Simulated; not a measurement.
# Hg2Pd6O8, a composed functional: a self-consistent calculation at fixed positions

Program: an electronic-structure code (development build), plane waves with its own PAW datasets. The cell is a known structure type with other elements put in, then strained and with its atoms displaced. It was generated, and needn't be a real material.

## Input

Lengths are in Å, energies in eV and positions fractional. Keys for the starting density, mixing and convergence are left out.

```yaml
crystal:
  lattice:
    - [5.608438, -0.100246, -0.087909]
    - [-0.100246, 5.658705, 0.126541]
    - [-0.087909, 0.126541, 5.570577]
  atoms:
    - { symbol: Hg, position: [0.022346, 0.047821, 0.98833] }
    - { symbol: Hg, position: [0.52084, 0.49132, 0.514584] }
    - { symbol: Pd, position: [0.243468, 0.029117, 0.543236] }
    - { symbol: Pd, position: [0.48472, 0.773046, 0.990723] }
    - { symbol: Pd, position: [0.737289, 0.99725, 0.502495] }
    - { symbol: Pd, position: [0.492236, 0.297114, 0.037025] }
    - { symbol: Pd, position: [0.999264, 0.490829, 0.744807] }
    - { symbol: Pd, position: [0.987664, 0.488381, 0.225869] }
    - { symbol: O, position: [0.224882, 0.262898, 0.26192] }
    - { symbol: O, position: [0.231142, 0.746474, 0.75284] }
    - { symbol: O, position: [0.71335, 0.739862, 0.25423] }
    - { symbol: O, position: [0.743502, 0.239251, 0.753929] }
    - { symbol: O, position: [0.74175, 0.784399, 0.790813] }
    - { symbol: O, position: [0.746961, 0.195422, 0.262896] }
    - { symbol: O, position: [0.264145, 0.22499, 0.763903] }
    - { symbol: O, position: [0.241461, 0.755912, 0.258213] }
kpoints:
  mp_grid: { grid: [3, 3, 3], shift: [0.5, 0.5, 0.5] }
magnetization:
  spin_polarized: false
scf:
  occupations: { method: fermi_dirac }
  lower_state_search: "off"
hamiltonian:
  pseudopotentials: { kind: paw }
  xc: { exchange: { rpw86: 0.81, pbe: 0.19 }, correlation: pbe }
basis:
  ecutwfc: 420
```

## Result

- Free energy: -74368.0599 eV per cell, -4648.0037 eV per atom (its zero depends on the PAW datasets)
- Energy extrapolated to zero smearing: -74367.9840 eV per cell
- Valence electrons: 196
- k-points at the start of the run: 14
- Spin: not polarised

Electrons near each atom are the smooth valence density's integral over a sphere (radii in Å: Hg 1.40, Pd 1.40, O 0.95). The spheres may overlap, only waves up to 11 Å⁻¹ are summed, and the values aren't ionic charges.

| Atom | Electrons |
|---|---|
| Hg 1 | 18.78 |
| Hg 2 | 18.60 |
| Pd 3 | 18.32 |
| Pd 4 | 18.13 |
| Pd 5 | 18.35 |
| Pd 6 | 17.74 |
| Pd 7 | 17.69 |
| Pd 8 | 17.70 |
| O 9 | 5.79 |
| O 10 | 5.81 |
| O 11 | 5.70 |
| O 12 | 5.72 |
| O 13 | 5.75 |
| O 14 | 5.90 |
| O 15 | 5.96 |
| O 16 | 5.61 |

Long-wave Fourier components of the smooth valence density, as its integral over the cell times exp(-iG·r), in electrons:

| h k l | d, Å | Re | Im |
|---|---|---|---|
| 0 1 0 | 5.652 | 0.25 | -9.75 |
| 1 0 0 | 5.604 | -1.11 | -1.17 |
| 0 0 1 | 5.564 | 2.86 | 4.54 |
| 0 1 1 | 4.056 | -3.37 | 5.67 |
| 1 -1 0 | 4.050 | 5.33 | 3.95 |
| 1 0 -1 | 4.010 | 0.24 | -7.71 |
| 1 1 0 | 3.912 | 0.49 | -8.93 |
| 1 0 1 | 3.890 | 8.80 | -2.96 |
| 0 1 -1 | 3.880 | 1.48 | -4.91 |
| 1 -1 -1 | 3.361 | -2.83 | 3.41 |
| 1 1 1 | 3.215 | 5.44 | -5.02 |
| 1 -1 1 | 3.194 | 1.54 | 5.46 |
| 1 1 -1 | 3.186 | -3.30 | -6.65 |
| 0 2 0 | 2.826 | 13.2 | 0.60 |

This state isn't known to be the ground state.
